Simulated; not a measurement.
# ReTl, PBE with spin-orbit coupling: a self-consistent calculation at fixed positions

Program: an electronic-structure code (development build), plane waves with its own PAW datasets. The cell is a known structure type with other elements put in, at an estimated volume. It was generated, and needn't be a real material.

## Input

Lengths are in Å, energies in eV and positions fractional. Keys for the starting density, mixing and convergence are left out.

```yaml
crystal:
  lattice:
    - [3.533359, 0.0, 0.0]
    - [0.0, 3.533359, 0.0]
    - [0.0, 0.0, 3.533359]
  atoms:
    - { symbol: Re, position: [0.0, 0.0, 0.0] }
    - { symbol: Tl, position: [0.5, 0.5, 0.5] }
kpoints:
  mp_grid: { grid: [5, 5, 5], shift: [0.5, 0.5, 0.5] }
magnetization:
  noncollinear: true
  spin_orbit: true
scf:
  occupations: { method: fermi_dirac }
hamiltonian:
  pseudopotentials: { kind: paw_fr }
  xc: pbe
basis:
  ecutwfc: 420
```

## Result

- Free energy: -22371.6403 eV per cell, -11185.8202 eV per atom (its zero depends on the PAW datasets)
- Energy extrapolated to zero smearing: -22371.5806 eV per cell
- Valence electrons: 28
- k-points at the start of the run: 10
- Spin: spinor wavefunctions, with every site's spin moment under 0.01 μB

Electrons near each atom are the smooth valence density's integral over a sphere (radii in Å: Re 1.40, Tl 1.40). The spheres may overlap, only waves up to 11 Å⁻¹ are summed, and the values aren't ionic charges.

| Atom | Electrons |
|---|---|
| Re 1 | 13.14 |
| Tl 2 | 11.36 |

Long-wave Fourier components of the smooth valence density, as its integral over the cell times exp(-iG·r), in electrons:

| h k l | d, Å | Re | Im |
|---|---|---|---|
| 0 0 1 | 3.533 | 1.45 | 0.00 |
| 0 1 0 | 3.533 | 1.45 | 0.00 |
| 1 0 0 | 3.533 | 1.45 | 0.00 |
| 0 1 1 | 2.498 | 12.0 | 0.00 |
| 0 1 -1 | 2.498 | 12.0 | 0.00 |
| 1 0 1 | 2.498 | 12.0 | 0.00 |
| 1 0 -1 | 2.498 | 12.0 | 0.00 |
| 1 1 0 | 2.498 | 12.0 | 0.00 |
| 1 -1 0 | 2.498 | 12.0 | 0.00 |
| 1 1 1 | 2.040 | 0.78 | 0.00 |
| 1 1 -1 | 2.040 | 0.78 | 0.00 |
| 1 -1 1 | 2.040 | 0.78 | 0.00 |
| 1 -1 -1 | 2.040 | 0.78 | 0.00 |
| 0 0 2 | 1.767 | 6.53 | 0.00 |

A later search on this cell and these settings reached a state 6.5 meV per atom lower, so the state above isn't the ground state.
